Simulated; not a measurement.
# Cl6Al2, a composed functional: a self-consistent calculation at fixed positions

Program: an electronic-structure code (development build), plane waves with its own PAW datasets. The cell matches entry 1535669 of the Crystallography Open Database, at 1.047 times its volume per atom.

## Input

Lengths are in Å, energies in eV and positions fractional. Keys for the starting density, mixing and convergence are left out.

```yaml
crystal:
  lattice:
    - [3.003016, 5.19663, 0.0]
    - [3.003016, -5.19663, 0.0]
    - [1.955292, 0.0, -5.929612]
  atoms:
    - { symbol: Cl, position: [0.42689, 0.06951, 0.2248] }
    - { symbol: Cl, position: [0.93049, 0.57311, 0.7752] }
    - { symbol: Cl, position: [0.57311, 0.93049, 0.7752] }
    - { symbol: Cl, position: [0.06951, 0.42689, 0.2248] }
    - { symbol: Cl, position: [0.2147, 0.2147, 0.7737] }
    - { symbol: Cl, position: [0.7853, 0.7853, 0.2263] }
    - { symbol: Al, position: [0.1662, 0.8338, 0.0] }
    - { symbol: Al, position: [0.8338, 0.1662, 0.0] }
kpoints:
  mp_grid: { grid: [2, 2, 2], shift: [0, 0, 0] }
magnetization:
  spin_polarized: false
scf:
  occupations: { method: fermi_dirac }
hamiltonian:
  pseudopotentials: { kind: paw }
  xc:
    exchange: pbe
    correlation: pbe
    exx: [{ coeff: 0.278, omega: 0.718 }, { coeff: 0.054 }]
basis:
  ecutwfc: 420
```

## Result

The hybrid ran on the mesh above. Its free energy and density were then corrected to a 4×4×3 mesh, by adding the change that a PBE run showed between the two meshes.

- Free energy: -7568.8142 eV per cell, -946.1018 eV per atom (its zero depends on the PAW datasets)
- Valence electrons: 48
- k-points at the start of the run: 6
- Spin: not polarised

Electrons near each atom are the smooth valence density's integral over a sphere (radii in Å: Cl 1.28, Al 1.40). The spheres may overlap, only waves up to 11 Å⁻¹ are summed, and the values aren't ionic charges.

| Atom | Electrons |
|---|---|
| Cl 1 | 6.29 |
| Cl 2 | 6.29 |
| Cl 3 | 6.29 |
| Cl 4 | 6.29 |
| Cl 5 | 6.29 |
| Cl 6 | 6.29 |
| Al 7 | 2.31 |
| Al 8 | 2.31 |

Long-wave Fourier components of the smooth valence density, as its integral over the cell times exp(-iG·r), in electrons:

| h k l | d, Å | Re | Im |
|---|---|---|---|
| 0 0 1 | 5.930 | 9.06 | 0.00 |
| 1 -1 0 | 5.197 | -4.25 | 0.00 |
| 0 1 0 | 5.000 | 3.93 | 0.00 |
| 1 0 0 | 5.000 | 3.93 | 0.00 |
| 0 1 1 | 4.476 | 2.66 | 0.00 |
| 1 0 1 | 4.476 | 2.66 | 0.00 |
| 1 -1 1 | 3.908 | -1.34 | 0.00 |
| 1 -1 -1 | 3.908 | -1.34 | 0.00 |
| 0 0 2 | 2.965 | -18.7 | 0.00 |
| 1 -2 0 | 2.961 | 0.69 | 0.00 |
| 2 -1 0 | 2.961 | 0.69 | 0.00 |
| 1 1 1 | 2.957 | 0.18 | 0.00 |
| 0 1 2 | 2.927 | -1.05 | 0.00 |
| 1 0 2 | 2.927 | -1.05 | 0.00 |

This state isn't known to be the ground state.
